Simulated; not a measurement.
# Cu3SbS4, r2SCAN: a self-consistent calculation at fixed positions

Program: an electronic-structure code (development build), plane waves with its own PAW datasets. The cell matches entry 9011133 of the Crystallography Open Database, at 1.027 times its volume per atom.

## Input

Lengths are in Å, energies in eV and positions fractional. Keys for the starting density, mixing and convergence are left out.

```yaml
crystal:
  lattice:
    - [-2.71648444, 2.71648444, 5.42489761]
    - [2.71648444, -2.71648444, 5.42489761]
    - [2.71648444, 2.71648444, -5.42489761]
  atoms:
    - { symbol: Cu, position: [0.5, 0.5, 0.0] }
    - { symbol: Cu, position: [0.75, 0.25, 0.5] }
    - { symbol: Cu, position: [0.25, 0.75, 0.5] }
    - { symbol: Sb, position: [0.0, 0.0, 0.0] }
    - { symbol: S, position: [0.387, 0.387, 0.51] }
    - { symbol: S, position: [0.613, 0.123, 0.0] }
    - { symbol: S, position: [0.877, 0.877, 0.49] }
    - { symbol: S, position: [0.123, 0.613, 0.0] }
kpoints:
  mp_grid: { grid: [4, 4, 5], shift: [0.0, 0.0, 0.5] }
magnetization:
  spin_polarized: true
scf:
  occupations: { method: fermi_dirac }
hamiltonian:
  pseudopotentials: { kind: paw }
  xc: r2scan
total_charge: 1
basis:
  ecutwfc: 500
```

## Result

- Free energy: -30026.5092 eV per cell, -3753.3136 eV per atom (its zero depends on the PAW datasets)
- Energy extrapolated to zero smearing: -30026.4358 eV per cell
- Valence electrons: 95
- k-points at the start of the run: 27
- Spin: collinear, with every site's spin moment under 0.01 μB

Electrons near each atom are the smooth valence density's integral over a sphere (radii in Å: Cu 1.40, Sb 1.40, S 1.32). The spheres may overlap, only waves up to 11 Å⁻¹ are summed, and the values aren't ionic charges.

| Atom | Electrons |
|---|---|
| Cu 1 | 18.43 |
| Cu 2 | 18.63 |
| Cu 3 | 18.63 |
| Sb 4 | 13.04 |
| S 5 | 5.35 |
| S 6 | 5.35 |
| S 7 | 5.35 |
| S 8 | 5.35 |

Long-wave Fourier components of the smooth valence density, as its integral over the cell times exp(-iG·r), in electrons:

| h k l | d, Å | Re | Im |
|---|---|---|---|
| 1 1 -1 | 5.425 | -6.71 | 0.00 |
| 0 1 0 | 4.858 | -5.64 | 0.00 |
| 0 1 -1 | 4.858 | -5.64 | 0.00 |
| 1 0 0 | 4.858 | -5.64 | 0.00 |
| 1 0 -1 | 4.858 | -5.64 | 0.00 |
| 0 0 1 | 3.842 | -5.66 | 0.00 |
| 1 -1 0 | 3.842 | -5.66 | 0.00 |
| 0 2 -1 | 3.135 | 53.5 | -11.1 |
| 1 1 0 | 3.135 | 53.5 | 11.1 |
| 1 1 -2 | 3.135 | 53.5 | 11.1 |
| 2 0 -1 | 3.135 | 53.5 | -11.1 |
| 1 2 -2 | 3.011 | -5.64 | 0.00 |
| 1 2 -1 | 3.011 | -5.64 | 0.00 |
| 2 1 -1 | 3.011 | -5.64 | 0.00 |

This state isn't known to be the ground state.
